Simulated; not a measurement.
# S4Si2, a composed functional: a self-consistent calculation at fixed positions

Program: an electronic-structure code (development build), plane waves with its own PAW datasets. The cell matches entry 2107124 of the Crystallography Open Database, at 0.996 times its volume per atom.

## Input

Lengths are in Å, energies in eV and positions fractional. Keys for the starting density, mixing and convergence are left out.

```yaml
crystal:
  lattice:
    - [0.0, 0.0, 5.544908]
    - [4.766403, -2.778446, 2.772454]
    - [4.766403, 2.778446, -2.772454]
  atoms:
    - { symbol: S, position: [0.2088, 0.9094, 0.327] }
    - { symbol: S, position: [0.7912, 0.0906, 0.673] }
    - { symbol: S, position: [0.2912, 0.327, 0.9094] }
    - { symbol: S, position: [0.7088, 0.673, 0.0906] }
    - { symbol: Si, position: [0.25, 0.0, 0.0] }
    - { symbol: Si, position: [0.75, 0.0, 0.0] }
kpoints:
  mp_grid: { grid: [5, 4, 4], shift: [0.0, 0.5, 0.5] }
magnetization:
  spin_polarized: false
scf:
  occupations: { method: fermi_dirac, width: 0.1112 }
  lower_state_search: "off"
hamiltonian:
  pseudopotentials: { kind: paw }
  xc: { exchange: { rpbe: 0.46, pbe: 0.54 }, correlation: pbe }
basis:
  ecutwfc: 420
```

## Result

- Free energy: -4893.0940 eV per cell, -815.5157 eV per atom (its zero depends on the PAW datasets)
- Energy extrapolated to zero smearing: -4893.0940 eV per cell
- Valence electrons: 32
- k-points at the start of the run: 26
- Spin: not polarised

Electrons near each atom are the smooth valence density's integral over a sphere (radii in Å: S 1.32, Si 1.40). The spheres may overlap, only waves up to 11 Å⁻¹ are summed, and the values aren't ionic charges.

| Atom | Electrons |
|---|---|
| S 1 | 5.51 |
| S 2 | 5.51 |
| S 3 | 5.51 |
| S 4 | 5.51 |
| Si 5 | 4.16 |
| Si 6 | 4.16 |

Long-wave Fourier components of the smooth valence density, as its integral over the cell times exp(-iG·r), in electrons:

| h k l | d, Å | Re | Im |
|---|---|---|---|
| 0 0 1 | 4.801 | 7.87 | 0.00 |
| 0 1 0 | 4.801 | 7.87 | 0.00 |
| 0 1 1 | 4.766 | 6.15 | 0.00 |
| 1 0 -2 | 3.030 | -10.3 | 0.00 |
| 1 1 1 | 3.030 | -10.3 | 0.00 |
| 1 2 0 | 3.030 | 10.3 | 0.00 |
| 1 -1 -1 | 3.030 | 10.3 | 0.00 |
| 0 1 -1 | 2.778 | -5.91 | 0.00 |
| 2 1 -1 | 2.772 | 7.97 | 0.00 |
| 1 0 1 | 2.404 | -2.40 | 0.00 |
| 1 1 -2 | 2.404 | -2.40 | 0.00 |
| 1 2 -1 | 2.404 | 2.40 | 0.00 |
| 1 -1 0 | 2.404 | 2.40 | 0.00 |
| 2 0 -1 | 2.401 | 0.52 | 0.00 |

This state isn't known to be the ground state.
